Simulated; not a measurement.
# SmSe, PBE: a self-consistent calculation at fixed positions

Program: an electronic-structure code (development build), plane waves with its own PAW datasets. The cell is a known structure type with other elements put in, at an estimated volume. It was generated, and needn't be a real material.

## Input

Lengths are in Å, energies in eV and positions fractional. Keys for the starting density, mixing and convergence are left out.

```yaml
crystal:
  lattice:
    - [0.0, 3.151692, 3.151692]
    - [3.151692, 0.0, 3.151692]
    - [3.151692, 3.151692, 0.0]
  atoms:
    - { symbol: Sm, position: [0.0, 0.0, 0.0] }
    - { symbol: Se, position: [0.5, 0.5, 0.5] }
kpoints:
  mp_grid: { grid: [5, 5, 5], shift: [0.0, 0.0, 0.0] }
magnetization:
  spin_polarized: false
scf:
  occupations: { method: fermi_dirac }
  lower_state_search: "off"
hamiltonian:
  pseudopotentials: { kind: paw }
  xc: pbe
basis:
  ecutwfc: 420
```

## Result

- Free energy: -13712.8336 eV per cell, -6856.4168 eV per atom (its zero depends on the PAW datasets)
- Energy extrapolated to zero smearing: -13712.3976 eV per cell
- Valence electrons: 32
- k-points at the start of the run: 10
- Spin: not polarised

Electrons near each atom are the smooth valence density's integral over a sphere (radii in Å: Sm 1.40, Se 1.40). The spheres may overlap, only waves up to 11 Å⁻¹ are summed, and the values aren't ionic charges.

| Atom | Electrons |
|---|---|
| Sm 1 | 13.68 |
| Se 2 | 15.03 |

Long-wave Fourier components of the smooth valence density, as its integral over the cell times exp(-iG·r), in electrons:

| h k l | d, Å | Re | Im |
|---|---|---|---|
| 0 0 1 | 3.639 | -2.01 | 0.00 |
| 0 1 0 | 3.639 | -2.01 | 0.00 |
| 1 0 0 | 3.639 | -2.01 | 0.00 |
| 1 1 1 | 3.639 | -2.01 | 0.00 |
| 0 1 1 | 3.152 | 20.4 | 0.00 |
| 1 0 1 | 3.152 | 20.4 | 0.00 |
| 1 1 0 | 3.152 | 20.4 | 0.00 |
| 1 2 1 | 2.229 | 14.8 | 0.00 |
| 2 1 1 | 2.229 | 14.8 | 0.00 |
| 0 1 -1 | 2.229 | 14.8 | 0.00 |
| 1 0 -1 | 2.229 | 14.8 | 0.00 |
| 1 1 2 | 2.229 | 14.8 | 0.00 |
| 1 -1 0 | 2.229 | 14.8 | 0.00 |
| 0 1 2 | 1.901 | -2.57 | 0.00 |

This state isn't known to be the ground state.
